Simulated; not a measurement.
# Ru4Nd2, PBE: a self-consistent calculation at fixed positions

Program: an electronic-structure code (development build), plane waves with its own PAW datasets. The cell is strained, with displaced atoms. It was generated, and needn't be a real material.

## Input

Lengths are in Å, energies in eV and positions fractional. Keys for the starting density, mixing and convergence are left out.

```yaml
crystal:
  lattice:
    - [0.098391, 3.675488, 3.651024]
    - [3.890467, -0.159547, 3.908962]
    - [3.720397, 3.763356, 0.010523]
  atoms:
    - { symbol: Ru, position: [0.542223, 0.686167, 0.637517] }
    - { symbol: Ru, position: [0.16209, 0.638239, 0.561554] }
    - { symbol: Ru, position: [0.668018, 0.658561, 0.082218] }
    - { symbol: Ru, position: [0.623912, 0.095116, 0.640626] }
    - { symbol: Nd, position: [0.999742, 0.960353, 0.995105] }
    - { symbol: Nd, position: [0.265648, 0.263947, 0.217738] }
kpoints:
  mp_grid: { grid: [4, 4, 4], shift: [0.0, 0.5, 0.5] }
magnetization:
  spin_polarized: false
scf:
  occupations: { method: fermi_dirac }
  lower_state_search: "off"
hamiltonian:
  pseudopotentials: { kind: paw }
  xc: pbe
basis:
  ecutwfc: 420
```

## Result

- Free energy: -38174.3339 eV per cell, -6362.3890 eV per atom (its zero depends on the PAW datasets)
- Energy extrapolated to zero smearing: -38173.8858 eV per cell
- Valence electrons: 92
- k-points at the start of the run: 32
- Spin: not polarised

Electrons near each atom are the smooth valence density's integral over a sphere (radii in Å: Ru 1.40, Nd 1.40). The spheres may overlap, only waves up to 11 Å⁻¹ are summed, and the values aren't ionic charges.

| Atom | Electrons |
|---|---|
| Ru 1 | 15.48 |
| Ru 2 | 15.39 |
| Ru 3 | 15.41 |
| Ru 4 | 15.32 |
| Nd 5 | 11.90 |
| Nd 6 | 11.73 |

Long-wave Fourier components of the smooth valence density, as its integral over the cell times exp(-iG·r), in electrons:

| h k l | d, Å | Re | Im |
|---|---|---|---|
| 0 1 0 | 4.586 | -0.92 | 17.7 |
| 1 1 1 | 4.338 | -9.20 | -4.46 |
| 0 0 1 | 4.319 | -5.29 | 8.66 |
| 1 0 0 | 4.187 | -11.8 | 2.87 |
| 1 0 1 | 3.793 | 2.07 | 0.38 |
| 1 1 0 | 3.762 | -2.54 | 4.30 |
| 0 1 1 | 3.749 | -3.53 | 3.10 |
| 0 1 -1 | 2.761 | 11.1 | -5.60 |
| 1 2 1 | 2.754 | 10.7 | -0.76 |
| 1 -1 0 | 2.687 | 7.81 | 7.73 |
| 1 1 2 | 2.646 | 9.45 | 6.52 |
| 2 1 1 | 2.589 | 10.6 | -5.27 |
| 1 0 -1 | 2.567 | 11.3 | 12.9 |
| 1 2 0 | 2.361 | 14.9 | 15.0 |

This state isn't known to be the ground state.
